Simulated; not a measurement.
# Te6Pt2Sn2, a composed functional: a self-consistent calculation at fixed positions

Program: an electronic-structure code (development build), plane waves with its own PAW datasets. The cell is a known structure type with other elements put in, at an estimated volume. It was generated, and needn't be a real material.

## Input

Lengths are in Å, energies in eV and positions fractional. Keys for the starting density, mixing and convergence are left out.

```yaml
crystal:
  lattice:
    - [6.972711, 0.0, 0.0]
    - [-3.486356, 6.038548, 0.0]
    - [-3.486356, 2.012849, 6.978477]
  atoms:
    - { symbol: Te, position: [0.9112, 0.7188, 0.7446] }
    - { symbol: Te, position: [0.2812, 0.4478, 0.7446] }
    - { symbol: Te, position: [0.5522, 0.0888, 0.7446] }
    - { symbol: Te, position: [0.0888, 0.2812, 0.2554] }
    - { symbol: Te, position: [0.7188, 0.5522, 0.2554] }
    - { symbol: Te, position: [0.4478, 0.9112, 0.2554] }
    - { symbol: Pt, position: [0.3302, 0.6698, 0.9906] }
    - { symbol: Pt, position: [0.6698, 0.3302, 0.0094] }
    - { symbol: Sn, position: [0.059, 0.941, 0.177] }
    - { symbol: Sn, position: [0.941, 0.059, 0.823] }
kpoints:
  mp_grid: { grid: [3, 3, 3], shift: [0.0, 0.0, 0.0] }
magnetization:
  spin_polarized: false
scf:
  occupations: { method: fermi_dirac }
  lower_state_search: "off"
hamiltonian:
  pseudopotentials: { kind: paw }
  xc: { exchange: r2scan, correlation: pbesol }
basis:
  ecutwfc: 500
```

## Result

- Free energy: -79222.2831 eV per cell, -7922.2283 eV per atom (its zero depends on the PAW datasets)
- Energy extrapolated to zero smearing: -79222.1729 eV per cell
- Valence electrons: 160
- k-points at the start of the run: 6
- Spin: not polarised

Electrons near each atom are the smooth valence density's integral over a sphere (radii in Å: Te 1.40, Pt 1.40, Sn 1.40). The spheres may overlap, only waves up to 11 Å⁻¹ are summed, and the values aren't ionic charges.

| Atom | Electrons |
|---|---|
| Te 1 | 14.13 |
| Te 2 | 14.13 |
| Te 3 | 14.13 |
| Te 4 | 14.13 |
| Te 5 | 14.13 |
| Te 6 | 14.13 |
| Pt 7 | 16.83 |
| Pt 8 | 16.83 |
| Sn 9 | 12.65 |
| Sn 10 | 12.65 |

Long-wave Fourier components of the smooth valence density, as its integral over the cell times exp(-iG·r), in electrons:

| h k l | d, Å | Re | Im |
|---|---|---|---|
| 0 0 1 | 6.979 | 40.5 | 0.00 |
| 1 0 0 | 5.802 | -1.15 | 0.00 |
| 0 1 0 | 5.802 | -1.15 | 0.00 |
| 1 -1 -1 | 5.802 | -1.15 | 0.00 |
| 0 1 1 | 5.231 | -2.52 | 0.00 |
| 1 0 -1 | 5.231 | -2.52 | 0.00 |
| 1 -1 0 | 5.231 | -2.52 | 0.00 |
| 0 1 -1 | 3.955 | -6.40 | 0.00 |
| 1 0 1 | 3.955 | -6.40 | 0.00 |
| 1 -1 -2 | 3.955 | -6.40 | 0.00 |
| 0 0 2 | 3.489 | -49.5 | 0.00 |
| 1 1 0 | 3.486 | 12.3 | 0.00 |
| 1 -2 -1 | 3.486 | 12.3 | 0.00 |
| 2 -1 -1 | 3.486 | 12.3 | 0.00 |

This state isn't known to be the ground state.
